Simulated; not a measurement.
# WNb2Cl6, r2SCAN: a self-consistent calculation at fixed positions

Program: an electronic-structure code (development build), plane waves with its own PAW datasets. The cell is a known structure type with other elements put in, at an estimated volume. It was generated, and needn't be a real material.

## Input

Lengths are in Å, energies in eV and positions fractional. Keys for the starting density, mixing and convergence are left out.

```yaml
crystal:
  lattice:
    - [0.0, 4.557484, 4.557484]
    - [4.557484, 0.0, 4.557484]
    - [4.557484, 4.557484, 0.0]
  atoms:
    - { symbol: W, position: [0.0, 0.0, 0.0] }
    - { symbol: Nb, position: [0.25, 0.25, 0.25] }
    - { symbol: Nb, position: [0.75, 0.75, 0.75] }
    - { symbol: Cl, position: [0.237, 0.763, 0.763] }
    - { symbol: Cl, position: [0.763, 0.237, 0.763] }
    - { symbol: Cl, position: [0.763, 0.237, 0.237] }
    - { symbol: Cl, position: [0.237, 0.763, 0.237] }
    - { symbol: Cl, position: [0.763, 0.763, 0.237] }
    - { symbol: Cl, position: [0.237, 0.237, 0.763] }
kpoints:
  mp_grid: { grid: [4, 4, 4], shift: [0.0, 0.0, 0.0] }
magnetization:
  spin_polarized: false
scf:
  occupations: { method: fermi_dirac, width: 0.0271 }
  lower_state_search: "off"
hamiltonian:
  pseudopotentials: { kind: paw }
  xc: r2scan
basis:
  ecutwfc: 500
```

## Result

- Free energy: -26020.8366 eV per cell, -2891.2041 eV per atom (its zero depends on the PAW datasets)
- Energy extrapolated to zero smearing: -26020.8170 eV per cell
- Valence electrons: 82
- k-points at the start of the run: 8
- Spin: not polarised

Electrons near each atom are the smooth valence density's integral over a sphere (radii in Å: W 1.40, Nb 1.40, Cl 1.28). The spheres may overlap, only waves up to 11 Å⁻¹ are summed, and the values aren't ionic charges.

| Atom | Electrons |
|---|---|
| W 1 | 13.80 |
| Nb 2 | 10.87 |
| Nb 3 | 10.87 |
| Cl 4 | 6.45 |
| Cl 5 | 6.45 |
| Cl 6 | 6.45 |
| Cl 7 | 6.45 |
| Cl 8 | 6.45 |
| Cl 9 | 6.45 |

Long-wave Fourier components of the smooth valence density, as its integral over the cell times exp(-iG·r), in electrons:

| h k l | d, Å | Re | Im |
|---|---|---|---|
| 0 0 1 | 5.263 | 13.8 | 0.00 |
| 0 1 0 | 5.263 | 13.8 | 0.00 |
| 1 0 0 | 5.263 | 13.8 | 0.00 |
| 1 1 1 | 5.263 | 13.8 | 0.00 |
| 0 1 1 | 4.558 | 2.08 | 0.00 |
| 1 0 1 | 4.558 | 2.08 | 0.00 |
| 1 1 0 | 4.558 | 2.08 | 0.00 |
| 0 1 -1 | 3.223 | 15.0 | 0.00 |
| 1 0 -1 | 3.223 | 15.0 | 0.00 |
| 1 1 2 | 3.223 | 15.0 | 0.00 |
| 1 2 1 | 3.223 | 15.0 | 0.00 |
| 1 -1 0 | 3.223 | 15.0 | 0.00 |
| 2 1 1 | 3.223 | 15.0 | 0.00 |
| 0 1 2 | 2.748 | 6.23 | 0.00 |

This state isn't known to be the ground state.
